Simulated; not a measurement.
# Si2Pt2Tm, PBE: a self-consistent calculation at fixed positions

Program: an electronic-structure code (development build), plane waves with its own PAW datasets. The cell is a known structure type with other elements put in, then strained and with its atoms displaced. It was generated, and needn't be a real material.

## Input

Lengths are in Å, energies in eV and positions fractional. Keys for the starting density, mixing and convergence are left out.

```yaml
crystal:
  lattice:
    - [0.004142, 4.231956, -0.000114]
    - [4.229484, 0.004142, 0.003126]
    - [2.11323, 2.118179, -4.848082]
  atoms:
    - { symbol: Si, position: [0.41429, 0.380505, 0.265653] }
    - { symbol: Si, position: [0.621263, 0.650808, 0.723077] }
    - { symbol: Pt, position: [0.768398, 0.195516, 0.464936] }
    - { symbol: Pt, position: [0.264084, 0.839441, 0.436856] }
    - { symbol: Tm, position: [0.952154, 0.962535, 0.034922] }
kpoints:
  mp_grid: { grid: [5, 5, 4], shift: [0.0, 0.0, 0.5] }
magnetization:
  spin_polarized: false
scf:
  occupations: { method: fermi_dirac }
  lower_state_search: "off"
hamiltonian:
  pseudopotentials: { kind: paw }
  xc: pbe
basis:
  ecutwfc: 420
```

## Result

- Free energy: -39231.3510 eV per cell, -7846.2702 eV per atom (its zero depends on the PAW datasets)
- Energy extrapolated to zero smearing: -39231.1452 eV per cell
- Valence electrons: 67
- k-points at the start of the run: 50
- Spin: not polarised

Electrons near each atom are the smooth valence density's integral over a sphere (radii in Å: Si 1.40, Pt 1.40, Tm 1.40). The spheres may overlap, only waves up to 11 Å⁻¹ are summed, and the values aren't ionic charges.

| Atom | Electrons |
|---|---|
| Si 1 | 4.49 |
| Si 2 | 3.80 |
| Pt 3 | 17.58 |
| Pt 4 | 17.52 |
| Tm 5 | 20.95 |

Long-wave Fourier components of the smooth valence density, as its integral over the cell times exp(-iG·r), in electrons:

| h k l | d, Å | Re | Im |
|---|---|---|---|
| 0 0 1 | 4.850 | -9.57 | -13.2 |
| 0 1 0 | 3.879 | 26.4 | 3.17 |
| 1 0 1 | 3.879 | 13.4 | 1.06 |
| 1 0 0 | 3.879 | 14.4 | 5.63 |
| 0 1 1 | 3.875 | 6.22 | -1.42 |
| 1 1 1 | 2.994 | -3.28 | 2.53 |
| 1 -1 0 | 2.989 | -1.58 | 0.82 |
| 0 1 -1 | 2.570 | 5.14 | 10.1 |
| 1 0 2 | 2.569 | 18.3 | -0.32 |
| 1 0 -1 | 2.569 | 14.5 | 6.39 |
| 0 1 2 | 2.567 | 19.3 | -0.48 |
| 1 1 0 | 2.549 | 28.4 | 3.82 |
| 1 1 2 | 2.547 | 29.8 | 8.39 |
| 1 -1 1 | 2.546 | 28.3 | 2.62 |

This state isn't known to be the ground state.
